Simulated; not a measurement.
# BBaF6, a composed functional: a self-consistent calculation at fixed positions

Program: an electronic-structure code (development build), plane waves with its own PAW datasets. The cell is a known structure type with other elements put in, then strained and with its atoms displaced. It was generated, and needn't be a real material.

## Input

Lengths are in Å, energies in eV and positions fractional. Keys for the starting density, mixing and convergence are left out.

```yaml
crystal:
  lattice:
    - [4.636342, 0.001651, 0.009763]
    - [-0.641216, 4.584043, 0.004321]
    - [-0.633571, -0.732576, 4.522334]
  atoms:
    - { symbol: B, position: [0.020986, 0.998736, 0.022825] }
    - { symbol: Ba, position: [0.501334, 0.518363, 0.491412] }
    - { symbol: F, position: [0.76643, 0.749306, 0.057934] }
    - { symbol: F, position: [0.082873, 0.752381, 0.726651] }
    - { symbol: F, position: [0.735862, 0.108608, 0.747483] }
    - { symbol: F, position: [0.256286, 0.279203, 0.90977] }
    - { symbol: F, position: [0.245859, 0.907882, 0.244507] }
    - { symbol: F, position: [0.913176, 0.251722, 0.230487] }
kpoints:
  mp_grid: { grid: [4, 4, 4], shift: [0.0, 0.5, 0.5] }
magnetization:
  spin_polarized: false
scf:
  occupations: { method: fermi_dirac }
  lower_state_search: "off"
hamiltonian:
  pseudopotentials: { kind: paw }
  xc: { exchange: b88, correlation: none }
basis:
  ecutwfc: 420
```

## Result

- Free energy: -10853.2078 eV per cell, -1356.6510 eV per atom (its zero depends on the PAW datasets)
- Energy extrapolated to zero smearing: -10853.1075 eV per cell
- Valence electrons: 55
- k-points at the start of the run: 32
- Spin: not polarised

Electrons near each atom are the smooth valence density's integral over a sphere (radii in Å: B 1.15, Ba 1.40, F 0.96). The spheres may overlap, only waves up to 11 Å⁻¹ are summed, and the values aren't ionic charges.

| Atom | Electrons |
|---|---|
| B 1 | 3.72 |
| Ba 2 | 7.36 |
| F 3 | 6.74 |
| F 4 | 6.67 |
| F 5 | 6.61 |
| F 6 | 6.65 |
| F 7 | 6.78 |
| F 8 | 6.71 |

Long-wave Fourier components of the smooth valence density, as its integral over the cell times exp(-iG·r), in electrons:

| h k l | d, Å | Re | Im |
|---|---|---|---|
| 1 0 0 | 4.535 | 6.69 | -0.10 |
| 0 1 0 | 4.526 | 4.89 | 0.28 |
| 0 0 1 | 4.525 | 7.01 | 0.57 |
| 1 -1 0 | 3.495 | 4.14 | -0.46 |
| 0 1 -1 | 3.489 | 4.24 | -0.52 |
| 1 0 -1 | 3.488 | 6.44 | 1.71 |
| 1 0 1 | 2.978 | 4.02 | -0.07 |
| 1 1 0 | 2.975 | 5.28 | 1.22 |
| 0 1 1 | 2.973 | 3.98 | -1.79 |
| 1 -1 1 | 2.768 | 7.20 | 0.62 |
| 1 -1 -1 | 2.764 | 6.92 | 0.70 |
| 1 1 -1 | 2.762 | 6.67 | 1.53 |
| 1 1 1 | 2.279 | -24.7 | -0.84 |
| 2 0 0 | 2.268 | -11.2 | 0.18 |

This state isn't known to be the ground state.
